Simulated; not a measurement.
# O6F2K6C2, a composed functional: a self-consistent calculation at fixed positions

Program: an electronic-structure code (development build), plane waves with its own PAW datasets. The cell is a slab in vacuum. It was generated, and needn't be a real material.

## Input

Lengths are in Å, energies in eV and positions fractional. Keys for the starting density, mixing and convergence are left out.

```yaml
crystal:
  lattice:
    - [7.144494, 0.0, 0.0]
    - [2.965688, 6.177363, 0.0]
    - [0.0, 0.0, 22.68778734]
  atoms:
    - { symbol: O, position: [0.03228, 0.859743, 0.46419436] }
    - { symbol: O, position: [0.759292, 0.055879, 0.50973408] }
    - { symbol: O, position: [0.98036, 0.762389, 0.55521862] }
    - { symbol: O, position: [0.137307, 0.298067, 0.41728576] }
    - { symbol: O, position: [0.424327, 0.095701, 0.3765437] }
    - { symbol: O, position: [0.546339, 0.651586, 0.59922001] }
    - { symbol: F, position: [0.274785, 0.224055, 0.57369491] }
    - { symbol: F, position: [0.594169, 0.582201, 0.44151894] }
    - { symbol: K, position: [0.633548, 0.019161, 0.6253491] }
    - { symbol: K, position: [0.349466, 0.472951, 0.51540935] }
    - { symbol: K, position: [0.776711, 0.219137, 0.39445876] }
    - { symbol: K, position: [0.889848, 0.402054, 0.52656322] }
    - { symbol: K, position: [0.833269, 0.69219, 0.3746509] }
    - { symbol: K, position: [0.397091, 0.932457, 0.48896623] }
    - { symbol: C, position: [0.921618, 0.890071, 0.51011964] }
    - { symbol: C, position: [0.252604, 0.265483, 0.37839218] }
kpoints:
  mp_grid: { grid: [3, 3, 1], shift: [0.0, 0.5, 0.0] }
magnetization:
  spin_polarized: false
scf:
  occupations: { method: gaussian, width: 0.0808 }
  lower_state_search: "off"
hamiltonian:
  pseudopotentials: { kind: paw }
  xc:
    exchange: { pbe: { weight: 1.0, kappa: 0.591, mu: 0.1908 } }
    correlation: lyp
efield:
  axis: 3
  dipole_correction: true
basis:
  ecutwfc: 420
```

## Result

- Free energy: -14680.9255 eV per cell, -917.5578 eV per atom (its zero depends on the PAW datasets)
- Energy extrapolated to zero smearing: -14680.8729 eV per cell
- Valence electrons: 112
- k-points at the start of the run: 5
- Spin: not polarised

Electrons near each atom are the smooth valence density's integral over a sphere (radii in Å: O 0.95, F 0.96, K 1.40, C 1.06). The spheres may overlap, only waves up to 11 Å⁻¹ are summed, and the values aren't ionic charges.

| Atom | Electrons |
|---|---|
| O 1 | 5.95 |
| O 2 | 6.03 |
| O 3 | 5.89 |
| O 4 | 6.08 |
| O 5 | 5.87 |
| O 6 | 5.27 |
| F 7 | 6.66 |
| F 8 | 6.67 |
| K 9 | 7.80 |
| K 10 | 7.88 |
| K 11 | 7.84 |
| K 12 | 7.82 |
| K 13 | 7.80 |
| K 14 | 7.86 |
| C 15 | 6.31 |
| C 16 | 5.64 |

Long-wave Fourier components of the smooth valence density, as the integral over the cell of the density times exp(-iG·r), in electrons:

| h k l | d, Å | Re | Im |
|---|---|---|---|
| 0 0 1 | 22.688 | -97.3 | -8.07 |
| 0 0 2 | 11.344 | 61.0 | 10.6 |
| 0 0 3 | 7.563 | -20.9 | -5.98 |
| 1 0 0 | 6.441 | -3.95 | 8.54 |
| 1 0 1 | 6.196 | 2.50 | -10.8 |
| 1 0 -1 | 6.196 | 1.06 | -0.94 |
| 0 1 0 | 6.177 | 5.92 | -4.09 |
| 0 1 1 | 5.960 | -8.84 | 4.68 |
| 0 1 -1 | 5.960 | 0.64 | 0.33 |
| 1 1 0 | 5.918 | -14.8 | 5.20 |
| 1 1 1 | 5.726 | 5.44 | -1.31 |
| 1 1 -1 | 5.726 | 13.6 | -6.88 |
| 0 0 4 | 5.672 | -5.94 | -3.02 |
| 1 0 2 | 5.601 | 1.51 | 6.19 |

This state isn't known to be the ground state.
